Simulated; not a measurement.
# Zr2Os2, PBE: a self-consistent calculation at fixed positions

Program: an electronic-structure code (development build), plane waves with its own PAW datasets. The cell is strained, with displaced atoms. It was generated, and needn't be a real material.

## Input

Lengths are in Å, energies in eV and positions fractional. Keys for the starting density, mixing and convergence are left out.

```yaml
crystal:
  lattice:
    - [3.247012, -0.09985, -3.155382]
    - [-0.054487, 3.235464, 0.045362]
    - [3.389972, -0.009125, 3.298342]
  atoms:
    - { symbol: Zr, position: [0.973331, 0.466401, 0.449156] }
    - { symbol: Zr, position: [0.522796, 0.506627, 0.987999] }
    - { symbol: Os, position: [0.028501, 0.046066, 0.00284] }
    - { symbol: Os, position: [0.486355, 0.00127, 0.508064] }
kpoints:
  mp_grid: { grid: [4, 6, 4], shift: [0.0, 0.5, 0.0] }
magnetization:
  spin_polarized: false
scf:
  occupations: { method: fermi_dirac }
  lower_state_search: "off"
hamiltonian:
  pseudopotentials: { kind: paw }
  xc: pbe
basis:
  ecutwfc: 420
```

## Result

- Free energy: -31138.0880 eV per cell, -7784.5220 eV per atom (its zero depends on the PAW datasets)
- Energy extrapolated to zero smearing: -31138.0701 eV per cell
- Valence electrons: 56
- k-points at the start of the run: 48
- Spin: not polarised

Electrons near each atom are the smooth valence density's integral over a sphere (radii in Å: Zr 1.40, Os 1.40). The spheres may overlap, only waves up to 11 Å⁻¹ are summed, and the values aren't ionic charges.

| Atom | Electrons |
|---|---|
| Zr 1 | 10.41 |
| Zr 2 | 10.32 |
| Os 3 | 15.00 |
| Os 4 | 14.92 |

Long-wave Fourier components of the smooth valence density, as its integral over the cell times exp(-iG·r), in electrons:

| h k l | d, Å | Re | Im |
|---|---|---|---|
| 0 0 1 | 4.728 | 0.43 | -1.70 |
| 1 0 0 | 4.523 | -0.18 | -0.61 |
| 1 0 1 | 3.315 | 7.39 | -4.35 |
| 0 1 0 | 3.233 | 6.38 | -4.03 |
| 1 0 -1 | 3.224 | 6.70 | 2.17 |
| 1 -1 0 | 2.686 | -0.05 | -0.11 |
| 0 1 -1 | 2.672 | -0.24 | -2.44 |
| 0 1 1 | 2.665 | -1.07 | 0.45 |
| 1 1 0 | 2.577 | -0.55 | -6.71 |
| 0 0 2 | 2.364 | 21.0 | 2.23 |
| 1 -1 1 | 2.355 | 21.7 | 1.95 |
| 1 -1 -1 | 2.317 | 20.8 | -0.39 |
| 1 1 1 | 2.276 | 18.9 | -0.69 |
| 2 0 0 | 2.261 | 19.5 | -0.96 |

This state isn't known to be the ground state.
